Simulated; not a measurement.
# Sr4Ge8Cd8, a composed functional: a self-consistent calculation at fixed positions

Program: an electronic-structure code (development build), plane waves with its own PAW datasets. The cell is strained, with displaced atoms. It was generated, and needn't be a real material.

## Input

Lengths are in Å, energies in eV and positions fractional. Keys for the starting density, mixing and convergence are left out.

```yaml
crystal:
  lattice:
    - [2.286258, 6.767738, 5.734448]
    - [9.070761, 0.028365, -0.004244]
    - [2.277487, 2.264807, -5.741471]
  atoms:
    - { symbol: Sr, position: [0.981667, 0.004651, 0.947877] }
    - { symbol: Sr, position: [0.99287, 0.503676, 0.020036] }
    - { symbol: Sr, position: [0.525591, 0.243361, 0.506117] }
    - { symbol: Sr, position: [0.490477, 0.759501, 0.497736] }
    - { symbol: Ge, position: [0.208961, 0.08594, 0.405418] }
    - { symbol: Ge, position: [0.179739, 0.590118, 0.391095] }
    - { symbol: Ge, position: [0.6784, 0.344797, 0.930781] }
    - { symbol: Ge, position: [0.673501, 0.881036, 0.885586] }
    - { symbol: Ge, position: [0.326838, 0.141403, 0.076129] }
    - { symbol: Ge, position: [0.32224, 0.639792, 0.080499] }
    - { symbol: Ge, position: [0.804744, 0.399493, 0.585538] }
    - { symbol: Ge, position: [0.797936, 0.915682, 0.592646] }
    - { symbol: Cd, position: [0.370989, 0.448847, 0.865689] }
    - { symbol: Cd, position: [0.375599, 0.946124, 0.864688] }
    - { symbol: Cd, position: [0.888, 0.169751, 0.398677] }
    - { symbol: Cd, position: [0.876469, 0.684833, 0.379104] }
    - { symbol: Cd, position: [0.122246, 0.315598, 0.638327] }
    - { symbol: Cd, position: [0.126992, 0.805037, 0.645297] }
    - { symbol: Cd, position: [0.615619, 0.071237, 0.10705] }
    - { symbol: Cd, position: [0.620943, 0.562655, 0.114332] }
kpoints:
  mp_grid: { grid: [2, 3, 3], shift: [0.0, 0.5, 0.0] }
magnetization:
  spin_polarized: false
scf:
  occupations: { method: fermi_dirac }
  lower_state_search: "off"
hamiltonian:
  pseudopotentials: { kind: paw }
  xc: { exchange: { pbe: 0.83, slater: 0.17 }, correlation: pbe }
basis:
  ecutwfc: 420
```

## Result

- Free energy: -114064.1565 eV per cell, -5703.2078 eV per atom (its zero depends on the PAW datasets)
- Energy extrapolated to zero smearing: -114064.0340 eV per cell
- Valence electrons: 312
- k-points at the start of the run: 10
- Spin: not polarised

Electrons near each atom are the smooth valence density's integral over a sphere (radii in Å: Sr 1.40, Ge 1.40, Cd 1.40). The spheres may overlap, only waves up to 11 Å⁻¹ are summed, and the values aren't ionic charges.

| Atom | Electrons |
|---|---|
| Sr 1 | 8.05 |
| Sr 2 | 8.01 |
| Sr 3 | 8.06 |
| Sr 4 | 7.99 |
| Ge 5 | 12.87 |
| Ge 6 | 12.91 |
| Ge 7 | 12.97 |
| Ge 8 | 13.06 |
| Ge 9 | 13.04 |
| Ge 10 | 13.00 |
| Ge 11 | 12.90 |
| Ge 12 | 13.04 |
| Cd 13 | 18.88 |
| Cd 14 | 18.89 |
| Cd 15 | 18.82 |
| Cd 16 | 18.76 |
| Cd 17 | 18.81 |
| Cd 18 | 18.78 |
| Cd 19 | 18.93 |
| Cd 20 | 18.85 |

Long-wave Fourier components of the smooth valence density, as its integral over the cell times exp(-iG·r), in electrons:

| h k l | d, Å | Re | Im |
|---|---|---|---|
| 1 0 0 | 8.391 | -5.90 | 0.04 |
| 0 1 0 | 7.960 | 3.89 | -2.30 |
| 1 1 0 | 7.172 | 0.26 | 5.30 |
| 0 1 1 | 6.089 | -1.44 | 6.51 |
| 0 0 1 | 5.838 | 2.31 | 10.5 |
| 1 0 -1 | 5.739 | -94.4 | -3.36 |
| 1 -1 -1 | 5.094 | 6.07 | -2.95 |
| 1 -1 0 | 4.967 | -7.65 | 1.85 |
| 1 1 1 | 4.777 | -0.87 | 6.18 |
| 2 1 0 | 4.406 | -2.86 | 4.08 |
| 1 1 -1 | 4.314 | 2.96 | 0.85 |
| 0 2 1 | 4.219 | -44.2 | -2.93 |
| 1 2 0 | 4.217 | -44.7 | -0.43 |
| 1 0 1 | 4.198 | -52.6 | -2.32 |

This state isn't known to be the ground state.
